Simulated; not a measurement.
# FeBe, PBE: a self-consistent calculation at fixed positions

Program: an electronic-structure code (development build), plane waves with its own PAW datasets. The cell is a known structure type with other elements put in, then strained and with its atoms displaced. It was generated, and needn't be a real material.

## Input

Lengths are in Å, energies in eV and positions fractional. Keys for the starting density, mixing and convergence are left out.

```yaml
crystal:
  lattice:
    - [2.553234, 0.004866, 0.041697]
    - [0.004866, 2.532214, 0.018487]
    - [0.041697, 0.018487, 2.580496]
  atoms:
    - { symbol: Fe, position: [0.433435, 0.528402, 0.443585] }
    - { symbol: Be, position: [0.993119, 0.994201, 0.066418] }
kpoints:
  mp_grid: { grid: [7, 7, 7], shift: [0.5, 0.5, 0.5] }
magnetization:
  spin_polarized: false
scf:
  occupations: { method: fermi_dirac }
  lower_state_search: "off"
hamiltonian:
  pseudopotentials: { kind: paw }
  xc: pbe
basis:
  ecutwfc: 420
```

## Result

- Free energy: -4572.5920 eV per cell, -2286.2960 eV per atom (its zero depends on the PAW datasets)
- Energy extrapolated to zero smearing: -4572.5371 eV per cell
- Valence electrons: 18
- k-points at the start of the run: 172
- Spin: not polarised

Electrons near each atom are the smooth valence density's integral over a sphere (radii in Å: Fe 1.40, Be 1.31). The spheres may overlap, only waves up to 11 Å⁻¹ are summed, and the values aren't ionic charges.

| Atom | Electrons |
|---|---|
| Fe 1 | 16.52 |
| Be 2 | 3.28 |

Long-wave Fourier components of the smooth valence density, as its integral over the cell times exp(-iG·r), in electrons:

| h k l | d, Å | Re | Im |
|---|---|---|---|
| 0 0 1 | 2.579 | -9.37 | -3.87 |
| 1 0 0 | 2.552 | -9.01 | -4.21 |
| 0 1 0 | 2.532 | -9.69 | 1.86 |
| 1 0 1 | 1.844 | 5.48 | 5.31 |
| 0 1 1 | 1.820 | 7.46 | 1.31 |
| 1 1 0 | 1.801 | 7.24 | 1.77 |
| 1 -1 0 | 1.794 | 6.12 | 4.15 |
| 0 1 -1 | 1.794 | 6.37 | -3.75 |
| 1 0 -1 | 1.786 | 7.40 | 0.48 |
| 1 1 1 | 1.500 | -4.99 | -3.29 |
| 1 -1 1 | 1.482 | -3.48 | -4.69 |
| 1 -1 -1 | 1.464 | -5.62 | -1.40 |
| 1 1 -1 | 1.454 | -5.69 | 0.60 |
| 0 0 2 | 1.290 | 3.43 | 3.03 |

This state isn't known to be the ground state.
